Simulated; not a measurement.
# Ce2C4B4, PBE +U: a self-consistent calculation at fixed positions

Program: an electronic-structure code (development build), plane waves with its own PAW datasets. The cell is strained, with displaced atoms. It was generated, and needn't be a real material.

## Input

Lengths are in Å, energies in eV and positions fractional. Keys for the starting density, mixing and convergence are left out.

```yaml
crystal:
  lattice:
    - [5.236854, 0.036522, 0.134633]
    - [0.036522, 5.228256, -0.009094]
    - [0.095919, -0.006479, 3.858285]
  atoms:
    - { symbol: Ce, position: [0.997338, 0.00028, 0.994662] }
    - { symbol: Ce, position: [0.498062, 0.500096, 0.004099] }
    - { symbol: C, position: [0.159702, 0.662178, 0.491668] }
    - { symbol: C, position: [0.340618, 0.164248, 0.508178] }
    - { symbol: C, position: [0.848283, 0.342822, 0.498164] }
    - { symbol: C, position: [0.669622, 0.847263, 0.493785] }
    - { symbol: B, position: [0.358068, 0.858163, 0.509685] }
    - { symbol: B, position: [0.130252, 0.357609, 0.494514] }
    - { symbol: B, position: [0.638567, 0.136867, 0.502634] }
    - { symbol: B, position: [0.861284, 0.642955, 0.493398] }
kpoints:
  mp_grid: { grid: [4, 4, 5], shift: [0.0, 0.0, 0.0] }
magnetization:
  spin_polarized: true
scf:
  occupations: { method: methfessel_paxton, width: 0.2997 }
hamiltonian:
  pseudopotentials: { kind: paw }
  xc: pbe
  hubbard:
    projectors: all-electron-ortho-atomic
    sites: [{ species: Ce, l: f, u_eff: 2.69 }]
basis:
  ecutwfc: 420
```

## Result

- Free energy: -14780.7706 eV per cell, -1478.0771 eV per atom (its zero depends on the PAW datasets)
- Energy extrapolated to zero smearing: -14780.7696 eV per cell
- Valence electrons: 52
- k-points at the start of the run: 42
- Spin: collinear
- Total spin moment of the cell: about 2.1 μB

Electrons near each atom are the smooth valence density's integral over a sphere (radii in Å: Ce 1.40, C 1.06, B 1.15). The spheres may overlap, only waves up to 11 Å⁻¹ are summed, and the values aren't ionic charges. The spin moments are the program's own, from other spheres that don't overlap.

| Atom | Electrons | Spin moment, μB |
|---|---|---|
| Ce 1 | 9.48 | 0.93 |
| Ce 2 | 9.45 | 0.94 |
| C 3 | 4.43 | 0.00 |
| C 4 | 4.40 | 0.00 |
| C 5 | 4.46 | 0.00 |
| C 6 | 4.46 | 0.00 |
| B 7 | 3.92 | 0.00 |
| B 8 | 4.15 | 0.00 |
| B 9 | 4.01 | 0.00 |
| B 10 | 4.10 | 0.00 |

Long-wave Fourier components of the smooth valence density, as its integral over the cell times exp(-iG·r), in electrons:

| h k l | d, Å | Re | Im |
|---|---|---|---|
| 1 0 0 | 5.231 | 0.46 | 0.10 |
| 0 1 0 | 5.228 | 0.13 | -0.04 |
| 0 0 1 | 3.854 | -6.43 | -0.10 |
| 1 1 0 | 3.724 | 6.15 | 0.41 |
| 1 -1 0 | 3.672 | 6.18 | 0.30 |
| 1 0 1 | 3.181 | -0.17 | 0.01 |
| 0 1 -1 | 3.108 | -0.29 | -0.52 |
| 0 1 1 | 3.097 | 0.18 | 0.55 |
| 1 0 -1 | 3.031 | -0.48 | -0.06 |
| 1 1 1 | 2.724 | 12.5 | -0.03 |
| 1 -1 1 | 2.711 | 12.2 | 0.11 |
| 1 1 -1 | 2.635 | 11.4 | -0.13 |
| 2 0 0 | 2.616 | 2.60 | 0.39 |
| 0 2 0 | 2.614 | 2.48 | 0.16 |

This state isn't known to be the ground state. An open f shell has many self-consistent states, and a run often ends in a higher one.
